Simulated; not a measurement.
# Mg2Zr4O8, r2SCAN: a self-consistent calculation at fixed positions

Program: an electronic-structure code (development build), plane waves with its own PAW datasets. The cell is a known structure type with other elements put in, at an estimated volume. It was generated, and needn't be a real material.

## Input

Lengths are in Å, energies in eV and positions fractional. Keys for the starting density, mixing and convergence are left out.

```yaml
crystal:
  lattice:
    - [0.0, 4.455481, 4.455481]
    - [4.455481, 0.0, 4.455481]
    - [4.455481, 4.455481, 0.0]
  atoms:
    - { symbol: Mg, position: [0.0, 0.0, 0.0] }
    - { symbol: Mg, position: [0.25, 0.25, 0.25] }
    - { symbol: Zr, position: [0.625, 0.625, 0.625] }
    - { symbol: Zr, position: [0.125, 0.625, 0.625] }
    - { symbol: Zr, position: [0.625, 0.625, 0.125] }
    - { symbol: Zr, position: [0.625, 0.125, 0.625] }
    - { symbol: O, position: [0.375, 0.375, 0.375] }
    - { symbol: O, position: [0.375, 0.875, 0.875] }
    - { symbol: O, position: [0.375, 0.375, 0.875] }
    - { symbol: O, position: [0.875, 0.375, 0.875] }
    - { symbol: O, position: [0.875, 0.375, 0.375] }
    - { symbol: O, position: [0.875, 0.875, 0.875] }
    - { symbol: O, position: [0.375, 0.875, 0.375] }
    - { symbol: O, position: [0.875, 0.875, 0.375] }
kpoints:
  mp_grid: { grid: [4, 4, 4], shift: [0.0, 0.0, 0.0] }
magnetization:
  spin_polarized: false
scf:
  occupations: { method: gaussian, width: 0.1135 }
  lower_state_search: "off"
hamiltonian:
  pseudopotentials: { kind: paw }
  xc: r2scan
basis:
  ecutwfc: 500
```

## Result

- Free energy: -25203.5356 eV per cell, -1800.2525 eV per atom (its zero depends on the PAW datasets)
- Energy extrapolated to zero smearing: -25203.5113 eV per cell
- Valence electrons: 116
- k-points at the start of the run: 8
- Spin: not polarised

Electrons near each atom are the smooth valence density's integral over a sphere (radii in Å: Mg 1.40, Zr 1.40, O 0.95). The spheres may overlap, only waves up to 11 Å⁻¹ are summed, and the values aren't ionic charges.

| Atom | Electrons |
|---|---|
| Mg 1 | 10.01 |
| Mg 2 | 10.01 |
| Zr 3 | 10.21 |
| Zr 4 | 10.21 |
| Zr 5 | 10.21 |
| Zr 6 | 10.21 |
| O 7 | 5.78 |
| O 8 | 5.78 |
| O 9 | 5.78 |
| O 10 | 5.78 |
| O 11 | 5.78 |
| O 12 | 5.78 |
| O 13 | 5.78 |
| O 14 | 5.78 |

Long-wave Fourier components of the smooth valence density, as its integral over the cell times exp(-iG·r), in electrons:

| h k l | d, Å | Re | Im |
|---|---|---|---|
| 0 0 1 | 5.145 | -4.21 | 4.21 |
| 0 1 0 | 5.145 | -4.21 | 4.21 |
| 1 0 0 | 5.145 | -4.21 | 4.21 |
| 1 1 1 | 5.145 | -4.21 | -4.21 |
| 0 1 -1 | 3.151 | 14.6 | 0.00 |
| 1 0 -1 | 3.151 | 14.6 | 0.00 |
| 1 1 2 | 3.151 | 14.6 | 0.00 |
| 1 -1 0 | 3.151 | 14.6 | 0.00 |
| 1 2 1 | 3.151 | 14.6 | 0.00 |
| 2 1 1 | 3.151 | 14.6 | 0.00 |
| 0 1 2 | 2.687 | 14.0 | 14.0 |
| 0 2 1 | 2.687 | 14.0 | 14.0 |
| 1 0 2 | 2.687 | 14.0 | 14.0 |
| 1 1 -1 | 2.687 | 14.0 | -14.0 |

This state isn't known to be the ground state.
